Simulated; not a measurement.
# Tl3TiGe4Pt4Se4, r2SCAN: a self-consistent calculation at fixed positions

Program: an electronic-structure code (development build), plane waves with its own PAW datasets. The cell is a stack of two films. It was generated, and needn't be a real material.

## Input

Lengths are in Å, energies in eV and positions fractional. Keys for the starting density, mixing and convergence are left out.

```yaml
crystal:
  lattice:
    - [6.102532, 0.017242, 0.03744]
    - [-0.01775, -6.14909, -0.047528]
    - [0.057704, 0.071154, 9.249012]
  atoms:
    - { symbol: Tl, position: [0.654673, 0.46845, 0.129769] }
    - { symbol: Tl, position: [0.168486, 0.168811, 0.168444] }
    - { symbol: Tl, position: [0.187325, 0.672967, 0.128752] }
    - { symbol: Ti, position: [0.685277, 0.922051, 0.153774] }
    - { symbol: Ge, position: [0.416408, 0.01627, 0.510593] }
    - { symbol: Ge, position: [0.887114, 0.769569, 0.678827] }
    - { symbol: Ge, position: [0.890695, 0.999166, 0.359511] }
    - { symbol: Ge, position: [0.400529, 0.729751, 0.877414] }
    - { symbol: Pt, position: [0.789418, 0.650224, 0.907849] }
    - { symbol: Pt, position: [0.213322, 0.13102, 0.915507] }
    - { symbol: Pt, position: [0.217486, 0.655614, 0.599321] }
    - { symbol: Pt, position: [0.722738, 0.108438, 0.622206] }
    - { symbol: Se, position: [0.155168, 0.249768, 0.713075] }
    - { symbol: Se, position: [0.616467, 0.521128, 0.529303] }
    - { symbol: Se, position: [0.657465, 0.250773, 0.855285] }
    - { symbol: Se, position: [0.112674, 0.507815, 0.359426] }
kpoints:
  mp_grid: { grid: [3, 3, 2], shift: [0.5, 0.0, 0.0] }
magnetization:
  spin_polarized: false
scf:
  occupations: { method: fermi_dirac }
  lower_state_search: "off"
hamiltonian:
  pseudopotentials: { kind: paw }
  xc: r2scan
basis:
  ecutwfc: 500
```

## Result

- Free energy: -126145.5653 eV per cell, -7884.0978 eV per atom (its zero depends on the PAW datasets)
- Energy extrapolated to zero smearing: -126145.3979 eV per cell
- Valence electrons: 243
- k-points at the start of the run: 10
- Spin: not polarised

Electrons near each atom are the smooth valence density's integral over a sphere (radii in Å: Tl 1.40, Ti 1.40, Ge 1.40, Pt 1.40, Se 1.40). The spheres may overlap, only waves up to 11 Å⁻¹ are summed, and the values aren't ionic charges.

| Atom | Electrons |
|---|---|
| Tl 1 | 11.44 |
| Tl 2 | 11.59 |
| Tl 3 | 11.49 |
| Ti 4 | 10.67 |
| Ge 5 | 12.97 |
| Ge 6 | 13.46 |
| Ge 7 | 12.92 |
| Ge 8 | 12.79 |
| Pt 9 | 17.25 |
| Pt 10 | 17.46 |
| Pt 11 | 17.14 |
| Pt 12 | 17.30 |
| Se 13 | 15.55 |
| Se 14 | 14.95 |
| Se 15 | 15.10 |
| Se 16 | 15.17 |

Long-wave Fourier components of the smooth valence density, as its integral over the cell times exp(-iG·r), in electrons:

| h k l | d, Å | Re | Im |
|---|---|---|---|
| 0 0 1 | 9.248 | -5.18 | 32.3 |
| 0 1 0 | 6.149 | -0.12 | 4.79 |
| 1 0 0 | 6.102 | 5.95 | 1.94 |
| 0 1 -1 | 5.157 | -6.81 | -5.21 |
| 1 0 1 | 5.122 | -10.7 | -11.0 |
| 0 1 1 | 5.084 | 2.75 | 0.25 |
| 1 0 -1 | 5.065 | 0.67 | 10.8 |
| 0 0 2 | 4.624 | 5.50 | -10.7 |
| 1 -1 0 | 4.343 | 5.33 | 1.64 |
| 1 1 0 | 4.319 | -4.52 | 6.44 |
| 1 -1 1 | 3.961 | 32.3 | -16.4 |
| 1 1 -1 | 3.917 | -13.6 | -29.1 |
| 1 1 1 | 3.910 | -1.58 | -30.0 |
| 1 -1 -1 | 3.902 | 5.38 | -16.0 |

This state isn't known to be the ground state.
